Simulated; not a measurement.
# F6K3Y, PBE: a self-consistent calculation at fixed positions

Program: an electronic-structure code (development build), plane waves with its own PAW datasets. The cell is a slab in vacuum. It was generated, and needn't be a real material.

## Input

Lengths are in Å, energies in eV and positions fractional. Keys for the starting density, mixing and convergence are left out.

```yaml
crystal:
  lattice:
    - [9.16467, 0.0, 0.0]
    - [-0.051779, -6.535492, 0.0]
    - [0.0, 0.0, 10.766608]
  atoms:
    - { symbol: F, position: [0.063833, 0.132858, 0.174444] }
    - { symbol: F, position: [0.579994, 0.205834, 0.224607] }
    - { symbol: K, position: [0.834992, 0.426444, 0.050131] }
    - { symbol: K, position: [0.322704, 0.43001, 0.053286] }
    - { symbol: K, position: [0.567315, 0.924792, 0.024683] }
    - { symbol: F, position: [0.703073, 0.561047, 0.26225] }
    - { symbol: F, position: [0.2158, 0.764953, 0.137728] }
    - { symbol: F, position: [0.943082, 0.771577, 0.124914] }
    - { symbol: F, position: [0.425743, 0.561741, 0.257789] }
    - { symbol: "Y", position: [0.083991, 0.930898, 0.04643] }
kpoints:
  mp_grid: { grid: [2, 3, 1], shift: [0.0, 0.0, 0.0] }
magnetization:
  spin_polarized: false
scf:
  occupations: { method: fermi_dirac }
  lower_state_search: "off"
hamiltonian:
  pseudopotentials: { kind: paw }
  xc: pbe
basis:
  ecutwfc: 420
```

## Result

- Free energy: -13313.2635 eV per cell, -1331.3263 eV per atom (its zero depends on the PAW datasets)
- Energy extrapolated to zero smearing: -13313.0988 eV per cell
- Valence electrons: 80
- k-points at the start of the run: 4
- Spin: not polarised

Electrons near each atom are the smooth valence density's integral over a sphere (radii in Å: F 0.96, K 1.40, Y 1.40). The spheres may overlap, only waves up to 11 Å⁻¹ are summed, and the values aren't ionic charges.

| Atom | Electrons |
|---|---|
| F 1 | 6.72 |
| F 2 | 6.52 |
| K 3 | 7.80 |
| K 4 | 7.83 |
| K 5 | 7.77 |
| F 6 | 6.48 |
| F 7 | 6.74 |
| F 8 | 6.77 |
| F 9 | 6.51 |
| Y 10 | 9.87 |

Long-wave Fourier components of the smooth valence density, as its integral over the cell times exp(-iG·r), in electrons:

| h k l | d, Å | Re | Im |
|---|---|---|---|
| 0 0 1 | 10.767 | 45.7 | -47.5 |
| 1 0 0 | 9.164 | 1.38 | -1.99 |
| 1 0 1 | 6.979 | 9.11 | -3.38 |
| 1 0 -1 | 6.979 | 8.92 | -7.08 |
| 0 1 0 | 6.535 | -3.60 | 7.51 |
| 0 1 1 | 5.587 | 8.94 | 12.5 |
| 0 1 -1 | 5.587 | 1.91 | -0.59 |
| 0 0 2 | 5.383 | 0.17 | -34.2 |
| 1 -1 0 | 5.341 | 6.50 | -10.5 |
| 1 1 0 | 5.301 | 15.5 | 0.35 |
| 1 -1 1 | 4.785 | -9.39 | -12.1 |
| 1 -1 -1 | 4.785 | 7.81 | 2.05 |
| 1 1 1 | 4.756 | 4.29 | -11.5 |
| 1 1 -1 | 4.756 | 4.48 | 16.8 |

This state isn't known to be the ground state.
